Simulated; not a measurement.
# DyPd3B, PBE: a self-consistent calculation at fixed positions

Program: an electronic-structure code (development build), plane waves with its own PAW datasets. The cell is strained, with displaced atoms. It was generated, and needn't be a real material.

## Input

Lengths are in Å, energies in eV and positions fractional. Keys for the starting density, mixing and convergence are left out.

```yaml
crystal:
  lattice:
    - [4.033936, -0.031118, -0.11198]
    - [-0.031118, 4.065023, -0.047936]
    - [-0.11198, -0.047936, 3.909479]
  atoms:
    - { symbol: Dy, position: [0.95925, 0.988688, 0.984972], spin: 5, spin_axis: [1.0, 0.0, 0.0] }
    - { symbol: Pd, position: [0.981193, 0.477221, 0.495592], spin: 1, spin_axis: [-0.5, 0.86602, 0.0] }
    - { symbol: Pd, position: [0.492414, 0.972443, 0.516705], spin: 1, spin_axis: [-0.49999, -0.86603, 0.0] }
    - { symbol: Pd, position: [0.505227, 0.503959, 0.019885], spin: 1, spin_axis: [1.0, 1.0e-05, 0.0] }
    - { symbol: B, position: [0.49683, 0.522743, 0.493199] }
kpoints:
  mp_grid: { grid: [5, 5, 5], shift: [0.0, 0.0, 0.5] }
magnetization:
  noncollinear: true
  spin_orbit: false
scf:
  occupations: { method: fermi_dirac }
hamiltonian:
  pseudopotentials: { kind: paw }
  xc: pbe
basis:
  ecutwfc: 420
```

## Result

- Free energy: -31679.7151 eV per cell, -6335.9430 eV per atom (its zero depends on the PAW datasets)
- Energy extrapolated to zero smearing: -31679.6119 eV per cell
- Valence electrons: 77
- k-points at the start of the run: 63
- Spin: spinor wavefunctions
- Total spin moment of the cell: about (4.8, 0.0, 0.0) μB

Electrons near each atom are the smooth valence density's integral over a sphere (radii in Å: Dy 1.40, Pd 1.40, B 1.15). The spheres may overlap, only waves up to 11 Å⁻¹ are summed, and the values aren't ionic charges. The spin moments are the program's own, under a smooth weight round each atom that overlaps its neighbours', so an atom can show some of a neighbour's spin and they needn't add up to the total.

| Atom | Electrons | Spin moment (x, y, z), μB |
|---|---|---|
| Dy 1 | 18.22 | 4.50, 0.00, 0.00 |
| Pd 2 | 17.95 | 0.02, 0.00, 0.00 |
| Pd 3 | 18.01 | 0.03, 0.00, 0.00 |
| Pd 4 | 18.07 | 0.02, 0.00, 0.00 |
| B 5 | 4.15 | 0.01, 0.00, 0.00 |

Long-wave Fourier components of the smooth valence density, as its integral over the cell times exp(-iG·r), in electrons:

| h k l | d, Å | Re | Im |
|---|---|---|---|
| 0 1 0 | 4.064 | -0.97 | 2.15 |
| 1 0 0 | 4.029 | -1.43 | 5.25 |
| 0 0 1 | 3.904 | -0.93 | 0.66 |
| 1 0 -1 | 2.886 | 2.10 | 1.58 |
| 1 -1 0 | 2.885 | 2.13 | 4.12 |
| 0 1 -1 | 2.851 | 2.65 | -3.48 |
| 1 1 0 | 2.838 | 2.21 | -2.27 |
| 0 1 1 | 2.781 | 2.03 | 4.59 |
| 1 0 1 | 2.727 | 1.69 | 3.63 |
| 1 1 -1 | 2.361 | 36.0 | 8.29 |
| 1 -1 -1 | 2.346 | 36.7 | 1.21 |
| 1 -1 1 | 2.295 | 35.2 | -0.65 |
| 1 1 1 | 2.236 | 33.4 | 5.94 |
| 0 2 0 | 2.032 | 31.0 | 5.38 |

This state isn't known to be the ground state. An open f shell has many self-consistent states, and a run often ends in a higher one.
